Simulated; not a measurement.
# BrTe2, PBE: a self-consistent calculation at fixed positions

Program: an electronic-structure code (development build), plane waves with its own PAW datasets. The cell is a known structure type with other elements put in, at an estimated volume. It was generated, and needn't be a real material.

## Input

Lengths are in Å, energies in eV and positions fractional. Keys for the starting density, mixing and convergence are left out.

```yaml
crystal:
  lattice:
    - [2.144923, 3.715114, 0.0]
    - [-2.144923, 3.715114, 0.0]
    - [0.0, 0.0, 5.563962]
  atoms:
    - { symbol: Br, position: [0.0, 0.0, 0.0] }
    - { symbol: Te, position: [0.33333, 0.33334, 0.25] }
    - { symbol: Te, position: [0.66667, 0.66666, 0.75] }
kpoints:
  mp_grid: { grid: [5, 5, 3], shift: [0.0, 0.0, 0.5] }
magnetization:
  spin_polarized: false
scf:
  occupations: { method: fermi_dirac, width: 0.0906 }
  lower_state_search: "off"
hamiltonian:
  pseudopotentials: { kind: paw }
  xc: pbe
basis:
  ecutwfc: 420
```

## Result

- Free energy: -16740.5460 eV per cell, -5580.1820 eV per atom (its zero depends on the PAW datasets)
- Energy extrapolated to zero smearing: -16740.5077 eV per cell
- Valence electrons: 39
- k-points at the start of the run: 12
- Spin: not polarised

Electrons near each atom are the smooth valence density's integral over a sphere (radii in Å: Br 1.40, Te 1.40). The spheres may overlap, only waves up to 11 Å⁻¹ are summed, and the values aren't ionic charges.

| Atom | Electrons |
|---|---|
| Br 1 | 6.11 |
| Te 2 | 13.96 |
| Te 3 | 13.96 |

Long-wave Fourier components of the smooth valence density, as its integral over the cell times exp(-iG·r), in electrons:

| h k l | d, Å | Re | Im |
|---|---|---|---|
| 0 0 1 | 5.564 | 5.22 | 0.00 |
| 0 1 0 | 3.715 | -7.19 | 0.00 |
| 1 0 0 | 3.715 | -7.19 | 0.00 |
| 1 1 0 | 3.715 | -7.19 | 0.00 |
| 0 1 1 | 3.090 | -13.7 | 0.00 |
| 0 1 -1 | 3.090 | 19.5 | 0.00 |
| 1 0 1 | 3.090 | -13.7 | 0.00 |
| 1 0 -1 | 3.090 | 19.5 | 0.00 |
| 1 1 1 | 3.090 | 19.5 | 0.00 |
| 1 1 -1 | 3.090 | -13.7 | 0.00 |
| 0 0 2 | 2.782 | -15.0 | 0.00 |
| 0 1 2 | 2.227 | 8.05 | 0.00 |
| 0 1 -2 | 2.227 | 8.17 | 0.00 |
| 1 0 2 | 2.227 | 8.05 | 0.00 |

This state isn't known to be the ground state.
